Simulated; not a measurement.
# Na6Si2Se8, a composed functional: a self-consistent calculation at fixed positions

Program: an electronic-structure code (development build), plane waves with its own PAW datasets. The cell is a slab in vacuum. It was generated, and needn't be a real material.

## Input

Lengths are in Å, energies in eV and positions fractional. Keys for the starting density, mixing and convergence are left out.

```yaml
crystal:
  lattice:
    - [7.54241, 0.0, 0.0]
    - [-0.156841, 7.272531, 0.0]
    - [0.0, 0.0, 23.2241876]
  atoms:
    - { symbol: Na, position: [0.464338, 0.029626, 0.47233501] }
    - { symbol: Na, position: [0.594885, 0.503183, 0.61866892] }
    - { symbol: Na, position: [0.115638, 0.534788, 0.63400227] }
    - { symbol: Na, position: [0.959782, 0.036573, 0.47676492] }
    - { symbol: Na, position: [0.013387, 0.00512, 0.62667011] }
    - { symbol: Na, position: [0.512102, 0.507333, 0.47554031] }
    - { symbol: Si, position: [0.549659, 0.978354, 0.63006345] }
    - { symbol: Si, position: [0.001912, 0.495702, 0.4827901] }
    - { symbol: Se, position: [0.170614, 0.324795, 0.42340707] }
    - { symbol: Se, position: [0.845152, 0.372715, 0.53799264] }
    - { symbol: Se, position: [0.182216, 0.688962, 0.52660122] }
    - { symbol: Se, position: [0.862001, 0.653985, 0.41174524] }
    - { symbol: Se, position: [0.36969, 0.814322, 0.36599773] }
    - { symbol: Se, position: [0.665067, 0.854396, 0.57406055] }
    - { symbol: Se, position: [0.363885, 0.21774, 0.57489121] }
    - { symbol: Se, position: [0.680942, 0.134481, 0.37944676] }
kpoints:
  mp_grid: { grid: [3, 3, 1], shift: [0.0, 0.5, 0.0] }
magnetization:
  spin_polarized: false
scf:
  occupations: { method: fermi_dirac }
  lower_state_search: "off"
hamiltonian:
  pseudopotentials: { kind: paw }
  xc:
    exchange: { pbe: { weight: 1.0, kappa: 1.299, mu: 0.2541 } }
    correlation: lyp
efield:
  axis: 3
  dipole_correction: true
basis:
  ecutwfc: 420
```

## Result

- Free energy: -54198.8845 eV per cell, -3387.4303 eV per atom (its zero depends on the PAW datasets)
- Energy extrapolated to zero smearing: -54198.6930 eV per cell
- Valence electrons: 190
- k-points at the start of the run: 5
- Spin: not polarised

Electrons near each atom are the smooth valence density's integral over a sphere (radii in Å: Na 1.40, Si 1.40, Se 1.40). The spheres may overlap, only waves up to 11 Å⁻¹ are summed, and the values aren't ionic charges.

| Atom | Electrons |
|---|---|
| Na 1 | 8.27 |
| Na 2 | 8.25 |
| Na 3 | 8.23 |
| Na 4 | 8.21 |
| Na 5 | 8.14 |
| Na 6 | 8.19 |
| Si 7 | 4.13 |
| Si 8 | 4.42 |
| Se 9 | 14.99 |
| Se 10 | 15.44 |
| Se 11 | 15.19 |
| Se 12 | 14.91 |
| Se 13 | 14.54 |
| Se 14 | 15.54 |
| Se 15 | 14.97 |
| Se 16 | 14.61 |

Long-wave Fourier components of the smooth valence density, as its integral over the cell times exp(-iG·r), in electrons:

| h k l | d, Å | Re | Im |
|---|---|---|---|
| 0 0 1 | 23.224 | -161 | -0.68 |
| 0 0 2 | 11.612 | 89.6 | -0.37 |
| 0 0 3 | 7.741 | -13.0 | 3.83 |
| 1 0 0 | 7.541 | -3.32 | 1.39 |
| 0 1 0 | 7.272 | -3.34 | 0.73 |
| 1 0 1 | 7.172 | 1.05 | 1.98 |
| 1 0 -1 | 7.172 | -0.27 | -4.53 |
| 0 1 1 | 6.940 | 8.02 | -4.48 |
| 0 1 -1 | 6.940 | 3.29 | 7.09 |
| 1 0 2 | 6.324 | 5.55 | -0.25 |
| 1 0 -2 | 6.324 | 6.70 | 0.96 |
| 0 1 2 | 6.163 | -12.7 | 0.97 |
| 0 1 -2 | 6.163 | -8.25 | -11.6 |
| 0 0 4 | 5.806 | -35.1 | -8.52 |

This state isn't known to be the ground state.
